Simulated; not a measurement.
# Sn12Al16, PBE: a self-consistent calculation at fixed positions

Program: an electronic-structure code (development build), plane waves with its own PAW datasets. The cell is a slab in vacuum. It was generated, and needn't be a real material.

## Input

Lengths are in Å, energies in eV and positions fractional. Keys for the starting density, mixing and convergence are left out.

```yaml
crystal:
  lattice:
    - [6.937009, 0.0, 0.0]
    - [-2.285808, 6.603152, 0.0]
    - [0.0, 0.0, 27.83948194]
  atoms:
    - { symbol: Sn, position: [0.782912, 0.159369, 0.4903108] }
    - { symbol: Sn, position: [0.286038, 0.663353, 0.69467823] }
    - { symbol: Sn, position: [0.273647, 0.14806, 0.3310171] }
    - { symbol: Sn, position: [0.792495, 0.658862, 0.53953376] }
    - { symbol: Sn, position: [0.409828, 0.522773, 0.43530051] }
    - { symbol: Sn, position: [0.923271, 0.035122, 0.64105356] }
    - { symbol: Sn, position: [0.904413, 0.53248, 0.38486534] }
    - { symbol: Sn, position: [0.40144, 0.021454, 0.59227094] }
    - { symbol: Sn, position: [0.227245, 0.982828, 0.46379685] }
    - { symbol: Sn, position: [0.744553, 0.472199, 0.66692401] }
    - { symbol: Sn, position: [0.719056, 0.977183, 0.36115409] }
    - { symbol: Sn, position: [0.230683, 0.457465, 0.56647956] }
    - { symbol: Al, position: [0.793016, 0.801017, 0.44304133] }
    - { symbol: Al, position: [0.299092, 0.295754, 0.64747166] }
    - { symbol: Al, position: [0.5756, 0.213635, 0.40872195] }
    - { symbol: Al, position: [0.08269, 0.723345, 0.61656279] }
    - { symbol: Al, position: [0.039953, 0.537093, 0.48382895] }
    - { symbol: Al, position: [0.545419, 0.057551, 0.68847265] }
    - { symbol: Al, position: [0.971553, 0.828297, 0.30532177] }
    - { symbol: Al, position: [0.468645, 0.306868, 0.5156474] }
    - { symbol: Al, position: [0.076486, 0.225527, 0.4054687] }
    - { symbol: Al, position: [0.567686, 0.726813, 0.61676851] }
    - { symbol: Al, position: [0.53906, 0.543041, 0.34025151] }
    - { symbol: Al, position: [0.036324, 0.04157, 0.54513153] }
    - { symbol: Al, position: [0.965606, 0.311828, 0.30711544] }
    - { symbol: Al, position: [0.466847, 0.811486, 0.5151093] }
    - { symbol: Al, position: [0.29341, 0.79398, 0.38025876] }
    - { symbol: Al, position: [0.788276, 0.285832, 0.58618778] }
kpoints:
  mp_grid: { grid: [3, 3, 1], shift: [0.5, 0.5, 0.0] }
magnetization:
  spin_polarized: false
scf:
  occupations: { method: fermi_dirac }
  lower_state_search: "off"
hamiltonian:
  pseudopotentials: { kind: paw }
  xc: pbe
efield:
  axis: 3
  dipole_correction: true
basis:
  ecutwfc: 420
```

## Result

- Free energy: -80877.2427 eV per cell, -2888.4730 eV per atom (its zero depends on the PAW datasets)
- Energy extrapolated to zero smearing: -80877.0115 eV per cell
- Valence electrons: 216
- k-points at the start of the run: 5
- Spin: not polarised

Electrons near each atom are the smooth valence density's integral over a sphere (radii in Å: Sn 1.40, Al 1.40). The spheres may overlap, only waves up to 11 Å⁻¹ are summed, and the values aren't ionic charges.

| Atom | Electrons |
|---|---|
| Sn 1 | 12.53 |
| Sn 2 | 12.23 |
| Sn 3 | 12.42 |
| Sn 4 | 12.50 |
| Sn 5 | 12.49 |
| Sn 6 | 12.39 |
| Sn 7 | 12.48 |
| Sn 8 | 12.57 |
| Sn 9 | 12.47 |
| Sn 10 | 12.28 |
| Sn 11 | 12.47 |
| Sn 12 | 12.53 |
| Al 13 | 2.12 |
| Al 14 | 2.09 |
| Al 15 | 2.19 |
| Al 16 | 2.19 |
| Al 17 | 2.11 |
| Al 18 | 1.89 |
| Al 19 | 1.87 |
| Al 20 | 2.18 |
| Al 21 | 2.17 |
| Al 22 | 2.12 |
| Al 23 | 1.91 |
| Al 24 | 2.22 |
| Al 25 | 1.83 |
| Al 26 | 2.12 |
| Al 27 | 2.05 |
| Al 28 | 2.17 |

Long-wave Fourier components of the smooth valence density, as its integral over the cell times exp(-iG·r), in electrons:

| h k l | d, Å | Re | Im |
|---|---|---|---|
| 0 0 1 | 27.840 | -159 | 8.42 |
| 0 0 2 | 13.920 | 42.4 | -5.60 |
| 0 0 3 | 9.280 | 35.7 | -3.99 |
| 0 0 4 | 6.960 | -34.6 | 6.40 |
| 0 1 0 | 6.603 | 1.85 | -2.18 |
| 1 0 0 | 6.555 | 2.04 | -1.45 |
| 0 1 1 | 6.425 | -12.6 | -8.23 |
| 0 1 -1 | 6.425 | 8.31 | 13.9 |
| 1 0 1 | 6.381 | 0.27 | -3.37 |
| 1 0 -1 | 6.381 | -2.78 | 1.50 |
| 0 1 2 | 5.966 | 7.36 | 3.40 |
| 0 1 -2 | 5.966 | -5.07 | -8.33 |
| 1 0 2 | 5.931 | -2.39 | 2.77 |
| 1 0 -2 | 5.931 | 0.77 | 2.73 |

This state isn't known to be the ground state.
